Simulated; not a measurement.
# VZn3, PBE: a self-consistent calculation at fixed positions

Program: an electronic-structure code (development build), plane waves with its own PAW datasets. The cell is strained, with displaced atoms. It was generated, and needn't be a real material.

## Input

Lengths are in Å, energies in eV and positions fractional. Keys for the starting density, mixing and convergence are left out.

```yaml
crystal:
  lattice:
    - [3.870229, -0.007866, 0.025783]
    - [-0.007866, 3.747369, -0.070054]
    - [0.025783, -0.070054, 3.886387]
  atoms:
    - { symbol: V, position: [0.990138, 0.998071, 0.999175], spin: 2, spin_axis: [1.0, 0.0, 0.0] }
    - { symbol: Zn, position: [0.021434, 0.498382, 0.477999] }
    - { symbol: Zn, position: [0.527004, 0.008861, 0.500228] }
    - { symbol: Zn, position: [0.499037, 0.494992, 0.005972] }
kpoints:
  mp_grid: { grid: [5, 5, 5], shift: [0.5, 0.0, 0.0] }
magnetization:
  noncollinear: true
  spin_orbit: false
  spin_spiral: { q: [0.0, 0.0, 0.5] }
scf:
  occupations: { method: gaussian, width: 0.0776 }
hamiltonian:
  pseudopotentials: { kind: paw }
  xc: pbe
basis:
  ecutwfc: 420
```

## Result

- Free energy: -12869.5922 eV per cell, -3217.3981 eV per atom (its zero depends on the PAW datasets)
- Energy extrapolated to zero smearing: -12869.5901 eV per cell
- Valence electrons: 49
- k-points at the start of the run: 63
- Spin: spinor wavefunctions

Electrons near each atom are the smooth valence density's integral over a sphere (radii in Å: V 1.40, Zn 1.40). The spheres may overlap, only waves up to 11 Å⁻¹ are summed, and the values aren't ionic charges. The spin moments are the program's own, under a smooth weight round each atom that overlaps its neighbours', so an atom can show some of a neighbour's spin and they needn't add up to the total. Each is in the spiral's frame at its atom.

| Atom | Electrons | Spin moment (x, y, z), μB |
|---|---|---|
| V 1 | 12.14 | 0.60, 0.00, 0.00 |
| Zn 2 | 11.56 | 0.00, 0.00, 0.00 |
| Zn 3 | 11.56 | 0.00, 0.00, 0.00 |
| Zn 4 | 11.55 | 0.00, 0.00, 0.00 |

Long-wave Fourier components of the smooth valence density, as the integral over the cell of the density times exp(-iG·r), in electrons:

| h k l | d, Å | Re | Im |
|---|---|---|---|
| 0 0 1 | 3.884 | 0.35 | -1.62 |
| 1 0 0 | 3.870 | 0.30 | 0.89 |
| 0 1 0 | 3.745 | 0.20 | -0.80 |
| 1 0 1 | 2.760 | -0.40 | -0.63 |
| 0 1 -1 | 2.747 | -0.31 | -1.09 |
| 1 0 -1 | 2.724 | -0.12 | 0.92 |
| 1 -1 0 | 2.696 | -0.20 | 2.24 |
| 1 1 0 | 2.686 | -0.09 | 3.62 |
| 0 1 1 | 2.648 | -0.43 | 1.78 |
| 1 -1 1 | 2.253 | 27.3 | -0.93 |
| 1 1 -1 | 2.227 | 26.7 | -2.37 |
| 1 1 1 | 2.192 | 26.5 | -0.95 |
| 1 -1 -1 | 2.179 | 26.3 | -2.30 |
| 0 0 2 | 1.942 | 23.8 | 1.26 |

This state isn't known to be the ground state.
